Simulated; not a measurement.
# Tl2Ho2, PBE: a self-consistent calculation at fixed positions

Program: an electronic-structure code (development build), plane waves with its own PAW datasets. The cell is disordered. It was generated, and needn't be a real material.

## Input

Lengths are in Å, energies in eV and positions fractional. Keys for the starting density, mixing and convergence are left out.

```yaml
crystal:
  lattice:
    - [4.267932, 0.312635, 0.30026]
    - [-1.005696, 5.194353, 0.177738]
    - [1.0663, -0.103814, 5.10972]
  atoms:
    - { symbol: Tl, position: [0.200968, 0.235013, 0.973305] }
    - { symbol: Tl, position: [0.292276, 0.532127, 0.393204] }
    - { symbol: Ho, position: [0.865337, 0.70271, 0.91669] }
    - { symbol: Ho, position: [0.625974, 0.064376, 0.448308] }
kpoints:
  mp_grid: { grid: [5, 4, 4], shift: [0.5, 0.0, 0.5] }
magnetization:
  spin_polarized: false
scf:
  occupations: { method: fermi_dirac }
  lower_state_search: "off"
hamiltonian:
  pseudopotentials: { kind: paw }
  xc: pbe
basis:
  ecutwfc: 420
```

## Result

- Free energy: -45522.5807 eV per cell, -11380.6452 eV per atom (its zero depends on the PAW datasets)
- Energy extrapolated to zero smearing: -45521.8992 eV per cell
- Valence electrons: 68
- k-points at the start of the run: 40
- Spin: not polarised

Electrons near each atom are the smooth valence density's integral over a sphere (radii in Å: Tl 1.40, Ho 1.40). The spheres may overlap, only waves up to 11 Å⁻¹ are summed, and the values aren't ionic charges.

| Atom | Electrons |
|---|---|
| Tl 1 | 11.50 |
| Tl 2 | 11.50 |
| Ho 3 | 18.98 |
| Ho 4 | 18.98 |

Long-wave Fourier components of the smooth valence density, as its integral over the cell times exp(-iG·r), in electrons:

| h k l | d, Å | Re | Im |
|---|---|---|---|
| 0 1 0 | 5.258 | 1.91 | 1.72 |
| 0 0 1 | 5.027 | 0.65 | -1.49 |
| 1 0 0 | 4.104 | -0.27 | 6.12 |
| 1 0 1 | 3.705 | 17.4 | 8.44 |
| 0 1 1 | 3.644 | -16.7 | 7.29 |
| 0 1 -1 | 3.623 | -3.20 | 10.3 |
| 1 -1 0 | 3.428 | 2.19 | 2.46 |
| 1 -1 1 | 3.178 | 37.4 | -10.9 |
| 1 1 0 | 3.072 | -20.8 | 22.0 |
| 1 1 1 | 2.899 | -8.93 | -21.5 |
| 1 0 -1 | 2.828 | 24.1 | -10.1 |
| 0 2 0 | 2.629 | -2.09 | -19.3 |
| 1 -1 -1 | 2.579 | 11.4 | -24.0 |
| 0 0 2 | 2.513 | 21.9 | 24.8 |

This state isn't known to be the ground state.
